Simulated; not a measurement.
# YCoRh2B, PBEsol: a self-consistent calculation at fixed positions

Program: an electronic-structure code (development build), plane waves with its own PAW datasets. The cell is a crystal's, with a point defect. It was generated, and needn't be a real material.

## Input

Lengths are in Å, energies in eV and positions fractional. Keys for the starting density, mixing and convergence are left out.

```yaml
crystal:
  lattice:
    - [4.066975, 0.009068, -0.035656]
    - [0.009068, 3.931424, 0.059596]
    - [-0.035656, 0.059596, 4.10518]
  atoms:
    - { symbol: "Y", position: [0.985478, 0.986584, 0.968942] }
    - { symbol: Co, position: [0.008223, 0.492453, 0.520983] }
    - { symbol: Rh, position: [0.479157, 0.010862, 0.503004] }
    - { symbol: Rh, position: [0.51028, 0.485698, 0.997726] }
    - { symbol: B, position: [0.495199, 0.491851, 0.507893] }
kpoints:
  mp_grid: { grid: [5, 5, 5], shift: [0.5, 0.0, 0.5] }
magnetization:
  spin_polarized: false
scf:
  occupations: { method: fermi_dirac }
  lower_state_search: "off"
hamiltonian:
  pseudopotentials: { kind: paw }
  xc: pbesol
basis:
  ecutwfc: 420
```

## Result

- Free energy: -21720.7939 eV per cell, -4344.1588 eV per atom (its zero depends on the PAW datasets)
- Energy extrapolated to zero smearing: -21720.7333 eV per cell
- Valence electrons: 65
- k-points at the start of the run: 63
- Spin: not polarised

Electrons near each atom are the smooth valence density's integral over a sphere (radii in Å: Y 1.40, Co 1.39, Rh 1.40, B 1.15). The spheres may overlap, only waves up to 11 Å⁻¹ are summed, and the values aren't ionic charges.

| Atom | Electrons |
|---|---|
| Y 1 | 9.19 |
| Co 2 | 17.01 |
| Rh 3 | 16.79 |
| Rh 4 | 16.66 |
| B 5 | 3.71 |

Long-wave Fourier components of the smooth valence density, as its integral over the cell times exp(-iG·r), in electrons:

| h k l | d, Å | Re | Im |
|---|---|---|---|
| 0 0 1 | 4.103 | -9.17 | 3.83 |
| 1 0 0 | 4.066 | -6.59 | -1.02 |
| 0 1 0 | 3.930 | -9.11 | -2.24 |
| 1 0 -1 | 2.914 | -6.13 | 0.98 |
| 0 1 1 | 2.881 | -2.17 | 0.19 |
| 1 0 1 | 2.863 | -6.13 | 5.32 |
| 1 1 0 | 2.833 | -6.15 | 0.66 |
| 1 -1 0 | 2.819 | -5.96 | -2.35 |
| 0 1 -1 | 2.797 | -2.11 | 1.52 |
| 1 -1 -1 | 2.361 | 30.1 | 0.03 |
| 1 1 1 | 2.341 | 29.9 | 0.51 |
| 1 1 -1 | 2.321 | 29.9 | 1.91 |
| 1 -1 1 | 2.288 | 28.9 | -1.34 |
| 0 0 2 | 2.052 | 26.5 | -1.54 |

This state isn't known to be the ground state.
